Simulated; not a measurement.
# F6AsK, PBEsol: a self-consistent calculation at fixed positions

Program: an electronic-structure code (development build), plane waves with its own PAW datasets. The cell matches entry 2310606 of the Crystallography Open Database, at 0.990 times its volume per atom.

## Input

Lengths are in Å, energies in eV and positions fractional. Keys for the starting density, mixing and convergence are left out.

```yaml
crystal:
  lattice:
    - [3.66396066, 2.11538908, 2.40377149]
    - [-3.66396066, 2.11538908, 2.40377149]
    - [0.0, -4.23077817, 2.40377149]
  atoms:
    - { symbol: F, position: [0.265, 0.265, 0.926] }
    - { symbol: F, position: [0.926, 0.265, 0.265] }
    - { symbol: F, position: [0.265, 0.926, 0.265] }
    - { symbol: F, position: [0.074, 0.735, 0.735] }
    - { symbol: F, position: [0.735, 0.735, 0.074] }
    - { symbol: F, position: [0.735, 0.074, 0.735] }
    - { symbol: As, position: [0.0, 0.0, 0.0] }
    - { symbol: K, position: [0.5, 0.5, 0.5] }
kpoints:
  mp_grid: { grid: [4, 4, 4], shift: [0.0, 0.0, 0.0] }
magnetization:
  spin_polarized: false
scf:
  occupations: { method: gaussian, width: 0.2031 }
hamiltonian:
  pseudopotentials: { kind: paw }
  xc: pbesol
basis:
  ecutwfc: 420
```

## Result

- Free energy: -11134.3069 eV per cell, -1391.7884 eV per atom (its zero depends on the PAW datasets)
- Energy extrapolated to zero smearing: -11134.3069 eV per cell
- Valence electrons: 66
- k-points at the start of the run: 13
- Spin: not polarised

Electrons near each atom are the smooth valence density's integral over a sphere (radii in Å: F 0.96, As 1.40, K 1.40). The spheres may overlap, only waves up to 11 Å⁻¹ are summed, and the values aren't ionic charges.

| Atom | Electrons |
|---|---|
| F 1 | 6.70 |
| F 2 | 6.70 |
| F 3 | 6.70 |
| F 4 | 6.70 |
| F 5 | 6.70 |
| F 6 | 6.70 |
| As 7 | 16.21 |
| K 8 | 7.82 |

Long-wave Fourier components of the smooth valence density, as its integral over the cell times exp(-iG·r), in electrons:

| h k l | d, Å | Re | Im |
|---|---|---|---|
| 0 1 0 | 4.764 | 14.2 | 0.00 |
| 0 0 1 | 4.764 | 14.2 | 0.00 |
| 1 0 0 | 4.764 | 14.2 | 0.00 |
| 0 1 -1 | 3.664 | 16.0 | 0.00 |
| 1 0 -1 | 3.664 | 16.0 | 0.00 |
| 1 -1 0 | 3.664 | 16.0 | 0.00 |
| 1 1 0 | 3.135 | 12.3 | 0.00 |
| 0 1 1 | 3.135 | 12.3 | 0.00 |
| 1 0 1 | 3.135 | 12.3 | 0.00 |
| 1 1 -1 | 2.904 | 15.1 | 0.00 |
| 1 -1 1 | 2.904 | 15.1 | 0.00 |
| 1 -1 -1 | 2.904 | 15.1 | 0.00 |
| 1 1 1 | 2.404 | -22.8 | 0.00 |
| 0 2 0 | 2.382 | -0.61 | 0.00 |

This state isn't known to be the ground state.
